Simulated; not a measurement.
# Sc2Si2O7, a composed functional: a self-consistent calculation at fixed positions

Program: an electronic-structure code (development build), plane waves with its own PAW datasets. The cell matches entry 1011147 of the Crystallography Open Database, at 0.969 times its volume per atom.

## Input

Lengths are in Å, energies in eV and positions fractional. Keys for the starting density, mixing and convergence are left out.

```yaml
crystal:
  lattice:
    - [3.24572327, 4.24516854, 0.0]
    - [3.24572327, -4.24516854, 0.0]
    - [1.06548783, 0.0, -4.56784093]
  atoms:
    - { symbol: Sc, position: [0.3, 0.7, 0.5] }
    - { symbol: Sc, position: [0.7, 0.3, 0.5] }
    - { symbol: Si, position: [0.222, 0.222, 0.064] }
    - { symbol: Si, position: [0.778, 0.778, 0.936] }
    - { symbol: O, position: [0.0, 0.0, 0.0] }
    - { symbol: O, position: [0.403, 0.403, 0.767] }
    - { symbol: O, position: [0.597, 0.597, 0.233] }
    - { symbol: O, position: [0.4, 0.1, 0.269] }
    - { symbol: O, position: [0.9, 0.6, 0.731] }
    - { symbol: O, position: [0.6, 0.9, 0.731] }
    - { symbol: O, position: [0.1, 0.4, 0.269] }
kpoints:
  mp_grid: { grid: [4, 4, 4], shift: [0.5, 0.5, 0.0] }
magnetization:
  spin_polarized: false
scf:
  occupations: { method: fermi_dirac, width: 0.0774 }
  lower_state_search: "off"
hamiltonian:
  pseudopotentials: { kind: paw }
  xc:
    exchange: { pbe: { weight: 1.0, kappa: 0.575, mu: 0.1189 } }
    correlation: pbe
basis:
  ecutwfc: 420
```

## Result

- Free energy: -9373.2874 eV per cell, -852.1170 eV per atom (its zero depends on the PAW datasets)
- Energy extrapolated to zero smearing: -9373.2874 eV per cell
- Valence electrons: 72
- k-points at the start of the run: 22
- Spin: not polarised

Electrons near each atom are the smooth valence density's integral over a sphere (radii in Å: Sc 1.40, Si 1.40, O 0.95). The spheres may overlap, only waves up to 11 Å⁻¹ are summed, and the values aren't ionic charges.

| Atom | Electrons |
|---|---|
| Sc 1 | 9.81 |
| Sc 2 | 9.81 |
| Si 3 | 7.78 |
| Si 4 | 7.78 |
| O 5 | 6.09 |
| O 6 | 5.87 |
| O 7 | 5.87 |
| O 8 | 5.82 |
| O 9 | 5.82 |
| O 10 | 5.82 |
| O 11 | 5.82 |

Long-wave Fourier components of the smooth valence density, as its integral over the cell times exp(-iG·r), in electrons:

| h k l | d, Å | Re | Im |
|---|---|---|---|
| 0 1 0 | 5.071 | -8.12 | 0.00 |
| 1 0 0 | 5.071 | -8.12 | 0.00 |
| 0 0 1 | 4.568 | -8.61 | 0.00 |
| 1 -1 0 | 4.245 | 0.40 | 0.00 |
| 0 1 1 | 3.751 | 1.93 | 0.00 |
| 1 0 1 | 3.751 | 1.93 | 0.00 |
| 1 1 0 | 3.161 | 0.03 | 0.00 |
| 0 1 -1 | 3.123 | 14.5 | 0.00 |
| 1 0 -1 | 3.123 | 14.5 | 0.00 |
| 1 -1 1 | 3.110 | 18.5 | 0.00 |
| 1 -1 -1 | 3.110 | 18.5 | 0.00 |
| 1 1 1 | 2.929 | -15.4 | 0.00 |
| 1 -2 0 | 2.583 | 6.53 | 0.00 |
| 2 -1 0 | 2.583 | 6.53 | 0.00 |

This state isn't known to be the ground state.
